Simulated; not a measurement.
# ReO6YSr2, r2SCAN: a self-consistent calculation at fixed positions

Program: an electronic-structure code (development build), plane waves with its own PAW datasets. The cell is strained, with displaced atoms. It was generated, and needn't be a real material.

## Input

Lengths are in Å, energies in eV and positions fractional. Keys for the starting density, mixing and convergence are left out.

```yaml
crystal:
  lattice:
    - [-0.060978, 4.082457, 4.108062]
    - [4.203014, -0.097904, 4.144987]
    - [4.077581, 3.993949, 0.02753]
  atoms:
    - { symbol: Re, position: [0.020126, 0.987977, 0.00155] }
    - { symbol: O, position: [0.732103, 0.22239, 0.297133] }
    - { symbol: O, position: [0.242127, 0.756998, 0.262351] }
    - { symbol: O, position: [0.265371, 0.757379, 0.754545] }
    - { symbol: O, position: [0.741489, 0.260148, 0.794962] }
    - { symbol: O, position: [0.276628, 0.240876, 0.733288] }
    - { symbol: O, position: [0.742914, 0.755196, 0.229224] }
    - { symbol: "Y", position: [0.524539, 0.493846, 0.527723] }
    - { symbol: Sr, position: [0.288586, 0.23472, 0.241604] }
    - { symbol: Sr, position: [0.732292, 0.748766, 0.79822] }
kpoints:
  mp_grid: { grid: [4, 4, 4], shift: [0.5, 0.5, 0.0] }
magnetization:
  spin_polarized: false
scf:
  occupations: { method: fermi_dirac, width: 0.0344 }
  lower_state_search: "off"
hamiltonian:
  pseudopotentials: { kind: paw }
  xc: r2scan
total_charge: -1
basis:
  ecutwfc: 500
```

## Result

- Free energy: -25260.8295 eV per cell, -2526.0829 eV per atom (its zero depends on the PAW datasets)
- Energy extrapolated to zero smearing: -25260.8145 eV per cell
- Valence electrons: 83
- k-points at the start of the run: 32
- Spin: not polarised

Electrons near each atom are the smooth valence density's integral over a sphere (radii in Å: Re 1.40, O 0.95, Y 1.40, Sr 1.40). The spheres may overlap, only waves up to 11 Å⁻¹ are summed, and the values aren't ionic charges.

| Atom | Electrons |
|---|---|
| Re 1 | 14.01 |
| O 2 | 5.72 |
| O 3 | 5.75 |
| O 4 | 5.80 |
| O 5 | 5.83 |
| O 6 | 5.75 |
| O 7 | 5.80 |
| Y 8 | 9.94 |
| Sr 9 | 8.02 |
| Sr 10 | 8.03 |

Long-wave Fourier components of the smooth valence density, as its integral over the cell times exp(-iG·r), in electrons:

| h k l | d, Å | Re | Im |
|---|---|---|---|
| 0 1 0 | 4.860 | 5.76 | 0.63 |
| 1 0 0 | 4.803 | -1.29 | 0.03 |
| 1 1 1 | 4.709 | 4.44 | 1.17 |
| 0 0 1 | 4.668 | 5.81 | 0.93 |
| 0 1 1 | 4.167 | 15.7 | 0.59 |
| 1 1 0 | 4.112 | 15.5 | 0.06 |
| 1 0 1 | 4.084 | 15.5 | -1.04 |
| 1 -1 0 | 2.985 | 13.0 | -4.83 |
| 1 2 1 | 2.950 | 12.8 | -4.59 |
| 1 0 -1 | 2.905 | 12.6 | 1.84 |
| 0 1 -1 | 2.900 | 12.3 | 5.09 |
| 2 1 1 | 2.895 | 12.1 | -5.14 |
| 1 1 2 | 2.853 | 12.4 | 1.90 |
| 0 2 1 | 2.549 | -0.71 | 1.83 |

This state isn't known to be the ground state.
